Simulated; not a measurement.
# NaSr7S8, PBE: a self-consistent calculation at fixed positions

Program: an electronic-structure code (development build), plane waves with its own PAW datasets. The cell is a crystal's, with a point defect. It was generated, and needn't be a real material.

## Input

Lengths are in Å, energies in eV and positions fractional. Keys for the starting density, mixing and convergence are left out.

```yaml
crystal:
  lattice:
    - [0.0, 6.06286917, 6.06286917]
    - [6.06286917, 0.0, 6.06286917]
    - [6.06286917, 6.06286917, 0.0]
  atoms:
    - { symbol: Na, position: [0.0, 0.0, 0.0] }
    - { symbol: Sr, position: [0.0, 0.0, 0.5] }
    - { symbol: Sr, position: [0.0, 0.5, 0.0] }
    - { symbol: Sr, position: [0.0, 0.5, 0.5] }
    - { symbol: Sr, position: [0.5, 0.0, 0.0] }
    - { symbol: Sr, position: [0.5, 0.0, 0.5] }
    - { symbol: Sr, position: [0.5, 0.5, 0.0] }
    - { symbol: Sr, position: [0.5, 0.5, 0.5] }
    - { symbol: S, position: [0.25, 0.25, 0.25] }
    - { symbol: S, position: [0.254581322, 0.254581322, 0.745418678], spin: 0.1667 }
    - { symbol: S, position: [0.254581322, 0.745418678, 0.254581322], spin: 0.1667 }
    - { symbol: S, position: [0.254581322, 0.745418678, 0.745418678], spin: 0.1667 }
    - { symbol: S, position: [0.745418678, 0.254581322, 0.254581322], spin: 0.1667 }
    - { symbol: S, position: [0.745418678, 0.254581322, 0.745418678], spin: 0.1667 }
    - { symbol: S, position: [0.745418678, 0.745418678, 0.254581322], spin: 0.1667 }
    - { symbol: S, position: [0.75, 0.75, 0.75] }
kpoints:
  mp_grid: { grid: [3, 3, 3], shift: [0.0, 0.0, 0.0] }
magnetization:
  spin_polarized: true
scf:
  occupations: { method: fermi_dirac }
hamiltonian:
  pseudopotentials: { kind: paw }
  xc: pbe
basis:
  ecutwfc: 420
```

## Result

- Free energy: -33543.5487 eV per cell, -2096.4718 eV per atom (its zero depends on the PAW datasets)
- Energy extrapolated to zero smearing: -33543.4291 eV per cell
- Valence electrons: 127
- k-points at the start of the run: 4
- Spin: collinear, with every site's spin moment under 0.01 μB

Electrons near each atom are the smooth valence density's integral over a sphere (radii in Å: Na 1.40, Sr 1.40, S 1.32). The spheres may overlap, only waves up to 11 Å⁻¹ are summed, and the values aren't ionic charges.

| Atom | Electrons |
|---|---|
| Na 1 | 8.18 |
| Sr 2 | 8.02 |
| Sr 3 | 8.02 |
| Sr 4 | 8.02 |
| Sr 5 | 8.02 |
| Sr 6 | 8.02 |
| Sr 7 | 8.02 |
| Sr 8 | 8.07 |
| S 9 | 5.35 |
| S 10 | 5.30 |
| S 11 | 5.30 |
| S 12 | 5.30 |
| S 13 | 5.30 |
| S 14 | 5.30 |
| S 15 | 5.30 |
| S 16 | 5.35 |

Long-wave Fourier components of the smooth valence density, as its integral over the cell times exp(-iG·r), in electrons:

| h k l | d, Å | Re | Im |
|---|---|---|---|
| 0 0 1 | 7.001 | -0.95 | 0.00 |
| 0 1 0 | 7.001 | -0.95 | 0.00 |
| 1 0 0 | 7.001 | -0.95 | 0.00 |
| 1 1 1 | 7.001 | -0.95 | 0.00 |
| 0 1 1 | 6.063 | 0.32 | 0.00 |
| 1 0 1 | 6.063 | 0.32 | 0.00 |
| 1 1 0 | 6.063 | 0.32 | 0.00 |
| 0 1 -1 | 4.287 | 1.10 | 0.00 |
| 1 0 -1 | 4.287 | 1.10 | 0.00 |
| 1 1 2 | 4.287 | 1.10 | 0.00 |
| 1 2 1 | 4.287 | 1.10 | 0.00 |
| 1 -1 0 | 4.287 | 1.10 | 0.00 |
| 2 1 1 | 4.287 | 1.10 | 0.00 |
| 0 1 2 | 3.656 | 1.67 | 0.00 |

This state isn't known to be the ground state.
